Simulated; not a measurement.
# Pd2LaAl3, PBE: a self-consistent calculation at fixed positions

Program: an electronic-structure code (development build), plane waves with its own PAW datasets. The cell is strained, with displaced atoms. It was generated, and needn't be a real material.

## Input

Lengths are in Å, energies in eV and positions fractional. Keys for the starting density, mixing and convergence are left out.

```yaml
crystal:
  lattice:
    - [5.57366, -0.028495, 0.004076]
    - [-2.811507, 4.845552, -0.071902]
    - [0.003128, -0.061903, 4.307127]
  atoms:
    - { symbol: Pd, position: [0.328653, 0.687399, 0.973826] }
    - { symbol: Pd, position: [0.653816, 0.280379, 0.987166] }
    - { symbol: La, position: [0.014781, 0.970207, 0.997149] }
    - { symbol: Al, position: [0.487016, 0.010274, 0.519412] }
    - { symbol: Al, position: [0.507486, 0.515319, 0.478246] }
    - { symbol: Al, position: [0.007357, 0.50724, 0.493011] }
kpoints:
  mp_grid: { grid: [4, 4, 4], shift: [0.0, 0.5, 0.5] }
magnetization:
  spin_polarized: false
scf:
  occupations: { method: fermi_dirac, width: 0.0218 }
  lower_state_search: "off"
hamiltonian:
  pseudopotentials: { kind: paw }
  xc: pbe
basis:
  ecutwfc: 420
```

## Result

- Free energy: -21812.8224 eV per cell, -3635.4704 eV per atom (its zero depends on the PAW datasets)
- Energy extrapolated to zero smearing: -21812.8198 eV per cell
- Valence electrons: 56
- k-points at the start of the run: 32
- Spin: not polarised

Electrons near each atom are the smooth valence density's integral over a sphere (radii in Å: Pd 1.40, La 1.40, Al 1.40). The spheres may overlap, only waves up to 11 Å⁻¹ are summed, and the values aren't ionic charges.

| Atom | Electrons |
|---|---|
| Pd 1 | 17.43 |
| Pd 2 | 17.42 |
| La 3 | 8.22 |
| Al 4 | 2.35 |
| Al 5 | 2.07 |
| Al 6 | 2.16 |

Long-wave Fourier components of the smooth valence density, as the integral over the cell of the density times exp(-iG·r), in electrons:

| h k l | d, Å | Re | Im |
|---|---|---|---|
| 1 -1 0 | 4.849 | -14.9 | -1.25 |
| 0 1 0 | 4.830 | -3.23 | 0.59 |
| 1 0 0 | 4.806 | -10.2 | -1.67 |
| 0 0 1 | 4.306 | 31.0 | 3.60 |
| 0 1 -1 | 3.261 | -0.98 | 0.61 |
| 1 -1 1 | 3.245 | -12.1 | -2.59 |
| 1 0 -1 | 3.228 | -8.63 | 0.53 |
| 1 -1 -1 | 3.195 | -10.5 | 1.56 |
| 1 0 1 | 3.186 | -6.68 | -2.41 |
| 0 1 1 | 3.169 | -2.88 | -0.77 |
| 1 -2 0 | 2.800 | 22.4 | -4.61 |
| 2 -1 0 | 2.787 | 24.3 | -0.94 |
| 1 1 0 | 2.776 | 23.8 | 3.63 |
| 2 -2 0 | 2.424 | 0.24 | -1.11 |

This state isn't known to be the ground state.
